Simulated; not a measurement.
# Ge3La4, r2SCAN: a self-consistent calculation at fixed positions

Program: an electronic-structure code (development build), plane waves with its own PAW datasets. The cell is a crystal's, with a point defect. It was generated, and needn't be a real material.

## Input

Lengths are in Å, energies in eV and positions fractional. Keys for the starting density, mixing and convergence are left out.

```yaml
crystal:
  lattice:
    - [4.672043, -0.045467, 0.016536]
    - [2.404665, -6.955086, -0.02522]
    - [-0.024464, -0.032817, -6.895086]
  atoms:
    - { symbol: Ge, position: [0.569617, 0.797176, 0.947513] }
    - { symbol: Ge, position: [0.605226, 0.787995, 0.573211] }
    - { symbol: Ge, position: [0.374856, 0.233936, 0.056585] }
    - { symbol: La, position: [0.057816, 0.88252, 0.265974] }
    - { symbol: La, position: [0.959025, 0.114597, 0.753976] }
    - { symbol: La, position: [0.163553, 0.566545, 0.738305] }
    - { symbol: La, position: [0.780759, 0.442811, 0.266399] }
kpoints:
  mp_grid: { grid: [4, 3, 3], shift: [0.5, 0.0, 0.5] }
magnetization:
  spin_polarized: false
scf:
  occupations: { method: fermi_dirac }
  lower_state_search: "off"
hamiltonian:
  pseudopotentials: { kind: paw }
  xc: r2scan
basis:
  ecutwfc: 500
```

## Result

- Free energy: -37971.8707 eV per cell, -5424.5530 eV per atom (its zero depends on the PAW datasets)
- Energy extrapolated to zero smearing: -37971.7630 eV per cell
- Valence electrons: 86
- k-points at the start of the run: 18
- Spin: not polarised

Electrons near each atom are the smooth valence density's integral over a sphere (radii in Å: Ge 1.40, La 1.40). The spheres may overlap, only waves up to 11 Å⁻¹ are summed, and the values aren't ionic charges.

| Atom | Electrons |
|---|---|
| Ge 1 | 12.94 |
| Ge 2 | 13.06 |
| Ge 3 | 12.87 |
| La 4 | 8.17 |
| La 5 | 8.16 |
| La 6 | 8.25 |
| La 7 | 8.19 |

Long-wave Fourier components of the smooth valence density, as its integral over the cell times exp(-iG·r), in electrons:

| h k l | d, Å | Re | Im |
|---|---|---|---|
| 0 1 0 | 6.931 | 4.97 | 12.7 |
| 0 0 1 | 6.895 | 10.6 | 5.46 |
| 0 1 1 | 4.912 | -6.46 | -9.26 |
| 0 1 -1 | 4.865 | 11.7 | -13.7 |
| 1 1 0 | 4.453 | -13.8 | -8.98 |
| 1 0 0 | 4.401 | -10.9 | 3.88 |
| 1 1 -1 | 3.747 | -9.13 | 9.74 |
| 1 1 1 | 3.734 | -5.82 | -0.13 |
| 1 0 -1 | 3.726 | -8.93 | -6.56 |
| 1 0 1 | 3.693 | -9.91 | -11.1 |
| 0 2 0 | 3.466 | -20.4 | 8.03 |
| 0 0 2 | 3.447 | 3.45 | -7.24 |
| 1 2 0 | 3.318 | 15.4 | -10.0 |
| 1 -1 0 | 3.253 | 10.6 | 9.71 |

This state isn't known to be the ground state.
